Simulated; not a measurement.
# Sc4Pt6Si4, r2SCAN: a self-consistent calculation at fixed positions

Program: an electronic-structure code (development build), plane waves with its own PAW datasets. The cell is a slab in vacuum. It was generated, and needn't be a real material.

## Input

Lengths are in Å, energies in eV and positions fractional. Keys for the starting density, mixing and convergence are left out.

```yaml
crystal:
  lattice:
    - [8.380957, 0.0, 0.0]
    - [0.091139, 7.422135, 0.0]
    - [0.0, 0.0, 20.02335371]
  atoms:
    - { symbol: Sc, position: [0.169513, 0.720018, 0.47613146] }
    - { symbol: Sc, position: [0.835911, 0.575235, 0.5149514] }
    - { symbol: Sc, position: [0.329433, 0.360537, 0.56336065] }
    - { symbol: Sc, position: [0.679269, 0.908084, 0.42860947] }
    - { symbol: Pt, position: [0.405809, 0.991514, 0.52532962] }
    - { symbol: Pt, position: [0.582625, 0.265559, 0.4603816] }
    - { symbol: Pt, position: [0.091068, 0.363155, 0.44604894] }
    - { symbol: Pt, position: [0.909376, 0.92234, 0.54865229] }
    - { symbol: Pt, position: [0.989138, 0.281416, 0.57549569] }
    - { symbol: Pt, position: [0.506281, 0.632074, 0.49818339] }
    - { symbol: Si, position: [0.153963, 0.074605, 0.51386038] }
    - { symbol: Si, position: [0.857528, 0.168812, 0.48693349] }
    - { symbol: Si, position: [0.356213, 0.437884, 0.42450431] }
    - { symbol: Si, position: [0.624855, 0.841846, 0.5640498] }
kpoints:
  mp_grid: { grid: [2, 3, 1], shift: [0.5, 0.0, 0.0] }
magnetization:
  spin_polarized: false
scf:
  occupations: { method: cold, width: 0.0199 }
  lower_state_search: "off"
hamiltonian:
  pseudopotentials: { kind: paw }
  xc: r2scan
efield:
  axis: 3
  dipole_correction: true
  amplitude: -0.222
basis:
  ecutwfc: 500
```

## Result

- Free energy: -86340.2880 eV per cell, -6167.1634 eV per atom (its zero depends on the PAW datasets)
- Energy extrapolated to zero smearing: -86340.2880 eV per cell
- Valence electrons: 168
- k-points at the start of the run: 3
- Spin: not polarised

Electrons near each atom are the smooth valence density's integral over a sphere (radii in Å: Sc 1.40, Pt 1.40, Si 1.40). The spheres may overlap, only waves up to 11 Å⁻¹ are summed, and the values aren't ionic charges.

| Atom | Electrons |
|---|---|
| Sc 1 | 9.39 |
| Sc 2 | 9.44 |
| Sc 3 | 9.36 |
| Sc 4 | 9.39 |
| Pt 5 | 17.24 |
| Pt 6 | 17.01 |
| Pt 7 | 17.09 |
| Pt 8 | 17.21 |
| Pt 9 | 17.16 |
| Pt 10 | 17.22 |
| Si 11 | 3.95 |
| Si 12 | 4.00 |
| Si 13 | 3.56 |
| Si 14 | 3.74 |

Long-wave Fourier components of the smooth valence density, as its integral over the cell times exp(-iG·r), in electrons:

| h k l | d, Å | Re | Im |
|---|---|---|---|
| 0 0 1 | 20.023 | -158 | 4.61 |
| 0 0 2 | 10.012 | 131 | -7.86 |
| 1 0 0 | 8.380 | 0.29 | 0.38 |
| 1 0 1 | 7.731 | 1.90 | 8.36 |
| 1 0 -1 | 7.731 | 0.84 | -8.74 |
| 0 1 0 | 7.422 | -1.07 | -15.5 |
| 0 1 1 | 6.959 | 1.95 | 18.4 |
| 0 1 -1 | 6.959 | 0.05 | 7.12 |
| 0 0 3 | 6.675 | -94.3 | 8.93 |
| 1 0 2 | 6.426 | -6.83 | -15.0 |
| 1 0 -2 | 6.426 | -4.80 | 14.4 |
| 0 1 2 | 5.962 | -1.79 | -16.0 |
| 0 1 -2 | 5.962 | -0.06 | 5.18 |
| 1 1 0 | 5.590 | -13.1 | -2.14 |

This state isn't known to be the ground state.
